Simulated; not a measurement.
# BaGd2NiO5, PBE +U: a self-consistent calculation at fixed positions

Program: an electronic-structure code (development build), plane waves with its own PAW datasets. The cell matches entry 2002378 of the Crystallography Open Database, at 1.000 times its volume per atom.

## Input

Lengths are in Å, energies in eV and positions fractional. Keys for the starting density, mixing and convergence are left out.

```yaml
crystal:
  lattice:
    - [-1.89296992, 2.9139537, 5.73990879]
    - [1.89296992, -2.9139537, 5.73990879]
    - [1.89296992, 2.9139537, -5.73990879]
  atoms:
    - { symbol: Ba, position: [0.0, 0.0, 0.0] }
    - { symbol: Gd, position: [0.7027, 0.2027, 0.5], spin: -5.82 }
    - { symbol: Gd, position: [0.2973, 0.7973, 0.5], spin: 5.82 }
    - { symbol: Ni, position: [0.5, 0.5, 0.0], spin: -0.66 }
    - { symbol: O, position: [0.106, 0.351, 0.755] }
    - { symbol: O, position: [0.596, 0.351, 0.245] }
    - { symbol: O, position: [0.894, 0.649, 0.245] }
    - { symbol: O, position: [0.404, 0.649, 0.755] }
    - { symbol: O, position: [0.5, 0.0, 0.5] }
kpoints:
  mp_grid: { grid: [4, 5, 6], shift: [0.0, 0.0, 0.5] }
magnetization:
  spin_polarized: true
scf:
  occupations: { method: fermi_dirac }
  lower_state_search: "off"
hamiltonian:
  pseudopotentials: { kind: paw }
  xc: pbe
  hubbard:
    projectors: all-electron-ortho-atomic
    sites:
      - { species: Gd, l: f, u_eff: 2.76 }
      - { species: Ni, l: d, u_eff: 6.36 }
basis:
  ecutwfc: 420
```

## Result

- Free energy: -33300.6267 eV per cell, -3700.0696 eV per atom (its zero depends on the PAW datasets)
- Valence electrons: 94
- Spin: collinear
- Total spin moment of the cell: about -2.0 μB

Electrons near each atom are the smooth valence density's integral over a sphere (radii in Å: Ba 1.40, Gd 1.40, Ni 1.38, O 0.95). The spheres may overlap, only waves up to 11 Å⁻¹ are summed, and the values aren't ionic charges. The spin moments are the program's own, from other spheres that don't overlap.

| Atom | Electrons | Spin moment, μB |
|---|---|---|
| Ba 1 | 7.35 | 0.00 |
| Gd 2 | 15.86 | -6.82 |
| Gd 3 | 15.86 | 6.80 |
| Ni 4 | 17.82 | -1.64 |
| O 5 | 5.67 | -0.05 |
| O 6 | 5.67 | -0.05 |
| O 7 | 5.67 | -0.04 |
| O 8 | 5.67 | -0.04 |
| O 9 | 5.81 | -0.05 |

Long-wave Fourier components of the smooth valence density, as its integral over the cell times exp(-iG·r), in electrons:

| h k l | d, Å | Re | Im |
|---|---|---|---|
| 1 1 -1 | 5.740 | -2.40 | 0.00 |
| 0 1 -1 | 5.197 | -23.9 | 0.00 |
| 1 0 0 | 5.197 | -23.9 | 0.00 |
| 1 0 -1 | 3.595 | -9.82 | 0.00 |
| 0 1 0 | 3.595 | -9.82 | 0.00 |
| 1 2 -2 | 3.199 | 3.02 | 0.00 |
| 2 1 -1 | 3.199 | 3.02 | 0.00 |
| 0 0 1 | 3.175 | -8.59 | 0.00 |
| 1 -1 0 | 3.175 | -8.59 | 0.00 |
| 1 -1 1 | 2.914 | 23.4 | 0.00 |
| 2 2 -2 | 2.870 | 13.7 | 0.00 |
| 1 1 -2 | 2.778 | 27.6 | 0.00 |
| 2 0 -1 | 2.778 | 27.6 | 0.00 |
| 1 1 0 | 2.778 | 27.6 | 0.00 |

This state isn't known to be the ground state.
